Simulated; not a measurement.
# Cs2Ag6Se4, PBE: a self-consistent calculation at fixed positions

Program: an electronic-structure code (development build), plane waves with its own PAW datasets. The cell is a crystal's, with a point defect. It was generated, and needn't be a real material.

## Input

Lengths are in Å, energies in eV and positions fractional. Keys for the starting density, mixing and convergence are left out.

```yaml
crystal:
  lattice:
    - [-0.031638, 4.397475, -0.020733]
    - [8.312912, -2.258374, 0.046608]
    - [3.430164, 0.01429, -8.30443]
  atoms:
    - { symbol: Cs, position: [0.14866, 0.26342, 0.938954] }
    - { symbol: Cs, position: [0.857444, 0.717325, 0.057764] }
    - { symbol: Ag, position: [0.598338, 0.171585, 0.361878] }
    - { symbol: Ag, position: [0.395622, 0.813599, 0.64676] }
    - { symbol: Se, position: [0.516395, 0.049899, 0.767742] }
    - { symbol: Se, position: [0.491444, 0.951707, 0.214579] }
    - { symbol: Ag, position: [0.055499, 0.101106, 0.607561] }
    - { symbol: Ag, position: [0.973192, 0.897683, 0.395535] }
    - { symbol: Ag, position: [0.210173, 0.406642, 0.317218] }
    - { symbol: Se, position: [0.779432, 0.614816, 0.666272] }
    - { symbol: Se, position: [0.690618, 0.383735, 0.551891] }
    - { symbol: Ag, position: [0.319689, 0.617313, 0.442436] }
kpoints:
  mp_grid: { grid: [4, 3, 2], shift: [0.5, 0.5, 0.0] }
magnetization:
  spin_polarized: false
scf:
  occupations: { method: fermi_dirac }
  lower_state_search: "off"
hamiltonian:
  pseudopotentials: { kind: paw }
  xc: pbe
basis:
  ecutwfc: 420
```

## Result

- Free energy: -78762.6994 eV per cell, -6563.5583 eV per atom (its zero depends on the PAW datasets)
- Energy extrapolated to zero smearing: -78762.6548 eV per cell
- Valence electrons: 196
- k-points at the start of the run: 12
- Spin: not polarised

Electrons near each atom are the smooth valence density's integral over a sphere (radii in Å: Cs 1.40, Ag 1.40, Se 1.40). The spheres may overlap, only waves up to 11 Å⁻¹ are summed, and the values aren't ionic charges.

| Atom | Electrons |
|---|---|
| Cs 1 | 6.69 |
| Cs 2 | 6.70 |
| Ag 3 | 18.01 |
| Ag 4 | 18.06 |
| Se 5 | 15.09 |
| Se 6 | 15.03 |
| Ag 7 | 18.10 |
| Ag 8 | 18.07 |
| Ag 9 | 18.12 |
| Se 10 | 15.05 |
| Se 11 | 14.95 |
| Ag 12 | 18.12 |

Long-wave Fourier components of the smooth valence density, as the integral over the cell of the density times exp(-iG·r), in electrons:

| h k l | d, Å | Re | Im |
|---|---|---|---|
| 0 0 1 | 8.319 | -77.4 | -3.52 |
| 0 1 0 | 7.682 | 20.0 | 2.55 |
| 0 1 1 | 7.148 | -2.37 | 2.49 |
| 0 1 -1 | 4.810 | 13.0 | -6.12 |
| 0 1 2 | 4.424 | -3.86 | -2.32 |
| 1 -1 0 | 4.246 | -14.5 | 3.83 |
| 1 0 0 | 4.208 | -20.0 | -6.48 |
| 0 0 2 | 4.160 | -11.6 | 0.19 |
| 0 2 1 | 4.131 | 21.6 | -2.15 |
| 1 0 1 | 3.938 | -12.2 | 1.84 |
| 1 -1 -1 | 3.937 | -17.0 | -2.43 |
| 0 2 0 | 3.841 | 12.1 | -3.90 |
| 1 -1 1 | 3.644 | 15.4 | 1.28 |
| 1 0 -1 | 3.596 | 13.3 | 3.91 |

This state isn't known to be the ground state.
